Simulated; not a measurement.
# Gd2Pd2, r2SCAN: a self-consistent calculation at fixed positions

Program: an electronic-structure code (development build), plane waves with its own PAW datasets. The cell matches entry 1522695 of the Crystallography Open Database, at 1.018 times its volume per atom.

## Input

Lengths are in Å, energies in eV and positions fractional. Keys for the starting density, mixing and convergence are left out.

```yaml
crystal:
  lattice:
    - [1.87937541, 5.30712275, 0.0]
    - [1.87937541, -5.30712275, 0.0]
    - [0.0, 0.0, -4.57569559]
  atoms:
    - { symbol: Gd, position: [0.14, 0.86, 0.75] }
    - { symbol: Gd, position: [0.86, 0.14, 0.25] }
    - { symbol: Pd, position: [0.415, 0.585, 0.75] }
    - { symbol: Pd, position: [0.585, 0.415, 0.25] }
kpoints:
  mp_grid: { grid: [5, 5, 4], shift: [0.0, 0.0, 0.0] }
magnetization:
  spin_polarized: true
scf:
  occupations: { method: fermi_dirac }
hamiltonian:
  pseudopotentials: { kind: paw }
  xc: r2scan
basis:
  ecutwfc: 500
```

## Result

- Free energy: -32667.4072 eV per cell, -8166.8518 eV per atom (its zero depends on the PAW datasets)
- Energy extrapolated to zero smearing: -32667.3697 eV per cell
- Valence electrons: 72
- k-points at the start of the run: 27
- Spin: collinear
- Total spin moment of the cell: about 14.8 μB

Electrons near each atom are the smooth valence density's integral over a sphere (radii in Å: Gd 1.40, Pd 1.40). The spheres may overlap, only waves up to 11 Å⁻¹ are summed, and the values aren't ionic charges. The spin moments are the program's own, from other spheres that don't overlap.

| Atom | Electrons | Spin moment, μB |
|---|---|---|
| Gd 1 | 15.68 | 7.12 |
| Gd 2 | 15.68 | 7.12 |
| Pd 3 | 17.40 | -0.03 |
| Pd 4 | 17.40 | -0.03 |

Long-wave Fourier components of the smooth valence density, as its integral over the cell times exp(-iG·r), in electrons:

| h k l | d, Å | Re | Im |
|---|---|---|---|
| 1 -1 0 | 5.307 | 9.54 | 0.00 |
| 0 1 0 | 3.543 | -7.57 | 0.00 |
| 1 0 0 | 3.543 | -7.57 | 0.00 |
| 1 -1 1 | 3.466 | 0.04 | 0.00 |
| 1 -1 -1 | 3.466 | -0.04 | 0.00 |
| 0 1 1 | 2.801 | -26.2 | 0.00 |
| 0 1 -1 | 2.801 | 26.2 | 0.00 |
| 1 0 1 | 2.801 | 26.2 | 0.00 |
| 1 0 -1 | 2.801 | -26.2 | 0.00 |
| 2 -2 0 | 2.654 | -28.5 | 0.00 |
| 1 -2 0 | 2.576 | -15.0 | 0.00 |
| 2 -1 0 | 2.576 | -15.0 | 0.00 |
| 2 -2 1 | 2.296 | -20.7 | 0.00 |
| 2 -2 -1 | 2.296 | 20.7 | 0.00 |

This state isn't known to be the ground state.
